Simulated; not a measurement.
# MnBi2Te4, PBE: a self-consistent calculation at fixed positions

Program: an electronic-structure code (development build), plane waves with its own PAW datasets. The cell is strained, with displaced atoms. It was generated, and needn't be a real material.

## Input

Lengths are in Å, energies in eV and positions fractional. Keys for the starting density, mixing and convergence are left out.

```yaml
crystal:
  lattice:
    - [2.046327, 3.72454, -0.021249]
    - [-2.23449, 3.833176, 0.067629]
    - [-0.21695, -2.434978, 13.663956]
  atoms:
    - { symbol: Mn, position: [0.007692, 0.028407, 0.99111] }
    - { symbol: Bi, position: [0.376607, 0.406594, 0.251471] }
    - { symbol: Bi, position: [0.574741, 0.576219, 0.735831] }
    - { symbol: Te, position: [0.107997, 0.181052, 0.400037] }
    - { symbol: Te, position: [0.946879, 0.864704, 0.580294] }
    - { symbol: Te, position: [0.191013, 0.340843, 0.885209] }
    - { symbol: Te, position: [0.668732, 0.784273, 0.120344] }
kpoints:
  mp_grid: { grid: [5, 5, 2], shift: [0.0, 0.0, 0.0] }
magnetization:
  spin_polarized: false
scf:
  occupations: { method: fermi_dirac }
  lower_state_search: "off"
hamiltonian:
  pseudopotentials: { kind: paw }
  xc: pbe
basis:
  ecutwfc: 420
```

## Result

- Free energy: -56609.3530 eV per cell, -8087.0504 eV per atom (its zero depends on the PAW datasets)
- Energy extrapolated to zero smearing: -56609.1865 eV per cell
- Valence electrons: 109
- k-points at the start of the run: 26
- Spin: not polarised

Electrons near each atom are the smooth valence density's integral over a sphere (radii in Å: Mn 1.40, Bi 1.40, Te 1.40). The spheres may overlap, only waves up to 11 Å⁻¹ are summed, and the values aren't ionic charges.

| Atom | Electrons |
|---|---|
| Mn 1 | 14.06 |
| Bi 2 | 12.74 |
| Bi 3 | 12.70 |
| Te 4 | 13.99 |
| Te 5 | 13.96 |
| Te 6 | 14.11 |
| Te 7 | 14.11 |

Long-wave Fourier components of the smooth valence density, as its integral over the cell times exp(-iG·r), in electrons:

| h k l | d, Å | Re | Im |
|---|---|---|---|
| 0 0 1 | 13.670 | 10.0 | -1.25 |
| 0 0 2 | 6.835 | 2.73 | 0.90 |
| 0 0 3 | 4.557 | 3.94 | 3.87 |
| 0 1 0 | 3.800 | 3.28 | -3.18 |
| 1 1 -1 | 3.756 | -8.88 | -10.9 |
| 1 1 0 | 3.720 | -1.03 | -2.60 |
| 0 1 -1 | 3.710 | 5.28 | 3.90 |
| 1 0 0 | 3.619 | 13.7 | -6.78 |
| 0 1 1 | 3.614 | -6.24 | -5.16 |
| 1 0 -1 | 3.605 | -1.12 | -4.48 |
| 1 1 -2 | 3.530 | -8.61 | 3.65 |
| 1 1 1 | 3.443 | -3.93 | 4.59 |
| 0 0 4 | 3.417 | -5.33 | 3.45 |
| 1 0 1 | 3.401 | -7.11 | 5.78 |

This state isn't known to be the ground state.
